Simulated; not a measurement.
# Ga2CdS4, a composed functional: a self-consistent calculation at fixed positions

Program: an electronic-structure code (development build), plane waves with its own PAW datasets. The cell is strained, with displaced atoms. It was generated, and needn't be a real material.

## Input

Lengths are in Å, energies in eV and positions fractional. Keys for the starting density, mixing and convergence are left out.

```yaml
crystal:
  lattice:
    - [-0.123206, 5.913569, 0.09815]
    - [5.635223, -0.123206, 0.053059]
    - [2.708078, 2.806519, -5.128491]
  atoms:
    - { symbol: Ga, position: [0.474362, 0.50028, 0.015363] }
    - { symbol: Ga, position: [0.757857, 0.253206, 0.482564] }
    - { symbol: Cd, position: [0.999319, 0.995817, 0.987505] }
    - { symbol: S, position: [0.411257, 0.388725, 0.719964] }
    - { symbol: S, position: [0.601715, 0.151663, 0.249842] }
    - { symbol: S, position: [0.867522, 0.88169, 0.721108] }
    - { symbol: S, position: [0.112406, 0.582434, 0.271276] }
kpoints:
  mp_grid: { grid: [4, 4, 4], shift: [0.0, 0.0, 0.5] }
magnetization:
  spin_polarized: false
scf:
  occupations: { method: gaussian, width: 0.0251 }
  lower_state_search: "off"
hamiltonian:
  pseudopotentials: { kind: paw }
  xc: { exchange: r2scan, correlation: pbesol }
basis:
  ecutwfc: 500
```

## Result

- Free energy: -19507.9420 eV per cell, -2786.8489 eV per atom (its zero depends on the PAW datasets)
- Energy extrapolated to zero smearing: -19507.9420 eV per cell
- Valence electrons: 70
- k-points at the start of the run: 32
- Spin: not polarised

Electrons near each atom are the smooth valence density's integral over a sphere (radii in Å: Ga 1.40, Cd 1.40, S 1.32). The spheres may overlap, only waves up to 11 Å⁻¹ are summed, and the values aren't ionic charges.

| Atom | Electrons |
|---|---|
| Ga 1 | 12.01 |
| Ga 2 | 12.23 |
| Cd 3 | 18.65 |
| S 4 | 5.35 |
| S 5 | 5.38 |
| S 6 | 5.37 |
| S 7 | 5.43 |

Long-wave Fourier components of the smooth valence density, as the integral over the cell of the density times exp(-iG·r), in electrons:

| h k l | d, Å | Re | Im |
|---|---|---|---|
| 1 0 0 | 5.214 | 5.69 | 10.1 |
| 0 0 1 | 5.201 | 14.7 | -0.99 |
| 1 0 1 | 5.063 | 5.15 | -10.5 |
| 0 1 0 | 4.993 | 4.27 | -11.8 |
| 0 1 1 | 4.911 | 3.86 | 14.5 |
| 1 -1 0 | 4.166 | 15.8 | 0.93 |
| 1 1 1 | 3.990 | 15.4 | 2.44 |
| 1 -1 -1 | 3.267 | 32.0 | -12.2 |
| 1 -1 1 | 3.237 | 31.8 | 13.8 |
| 1 1 0 | 3.224 | 32.5 | 12.9 |
| 1 1 2 | 3.111 | 33.1 | -7.44 |
| 1 0 -1 | 3.036 | 3.92 | -11.6 |
| 0 1 -1 | 2.979 | 6.89 | 6.33 |
| 2 0 1 | 2.953 | 20.9 | 2.42 |

This state isn't known to be the ground state.
